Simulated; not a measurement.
# Sc3RhC4, a composed functional: a self-consistent calculation at fixed positions

Program: an electronic-structure code (development build), plane waves with its own PAW datasets. The cell is a known structure type with other elements put in, at an estimated volume. It was generated, and needn't be a real material.

## Input

Lengths are in Å, energies in eV and positions fractional. Keys for the starting density, mixing and convergence are left out.

```yaml
crystal:
  lattice:
    - [0.0, 4.428834, 0.0]
    - [3.266478, 0.0, 0.0]
    - [1.633239, 2.214417, -6.109231]
  atoms:
    - { symbol: Sc, position: [0.5, 0.0, 0.0] }
    - { symbol: Sc, position: [0.19002, 0.19002, 0.61996] }
    - { symbol: Sc, position: [0.80998, 0.80998, 0.38004] }
    - { symbol: Rh, position: [0.0, 0.5, 0.0] }
    - { symbol: C, position: [0.5298, 0.3708, 0.2584] }
    - { symbol: C, position: [0.2118, 0.3708, 0.2584] }
    - { symbol: C, position: [0.4702, 0.6292, 0.7416] }
    - { symbol: C, position: [0.7882, 0.6292, 0.7416] }
kpoints:
  mp_grid: { grid: [4, 6, 3], shift: [0.0, 0.0, 0.0] }
magnetization:
  spin_polarized: false
scf:
  occupations: { method: tetrahedron }
  lower_state_search: "off"
hamiltonian:
  pseudopotentials: { kind: paw }
  xc:
    exchange: { pbe: { weight: 1.0, kappa: 0.526, mu: 0.1525 } }
    correlation: pbesol
basis:
  ecutwfc: 420
```

## Result

- Free energy: -13706.4496 eV per cell, -1713.3062 eV per atom (its zero depends on the PAW datasets)
- Valence electrons: 66
- k-points at the start of the run: 38
- Spin: not polarised

Electrons near each atom are the smooth valence density's integral over a sphere (radii in Å: Sc 1.40, Rh 1.40, C 1.06). The spheres may overlap, only waves up to 11 Å⁻¹ are summed, and the values aren't ionic charges.

| Atom | Electrons |
|---|---|
| Sc 1 | 10.10 |
| Sc 2 | 9.98 |
| Sc 3 | 9.98 |
| Rh 4 | 16.69 |
| C 5 | 4.20 |
| C 6 | 4.20 |
| C 7 | 4.20 |
| C 8 | 4.20 |

Long-wave Fourier components of the smooth valence density, as its integral over the cell times exp(-iG·r), in electrons:

| h k l | d, Å | Re | Im |
|---|---|---|---|
| 0 0 1 | 6.109 | 10.0 | 0.00 |
| 1 0 0 | 4.164 | 6.65 | 0.00 |
| 1 0 1 | 4.164 | 6.65 | 0.00 |
| 0 1 0 | 3.156 | -6.37 | 0.00 |
| 0 1 1 | 3.156 | -6.36 | 0.00 |
| 0 0 2 | 3.055 | 8.62 | 0.00 |
| 1 0 2 | 2.998 | -3.33 | 0.00 |
| 1 0 -1 | 2.998 | -3.33 | 0.00 |
| 1 1 1 | 2.629 | 0.64 | 0.00 |
| 1 -1 0 | 2.629 | 0.63 | 0.00 |
| 0 1 2 | 2.548 | -7.48 | 0.00 |
| 0 1 -1 | 2.548 | -7.48 | 0.00 |
| 1 1 0 | 2.415 | -21.5 | 0.00 |
| 1 1 2 | 2.415 | -21.5 | 0.00 |

This state isn't known to be the ground state.
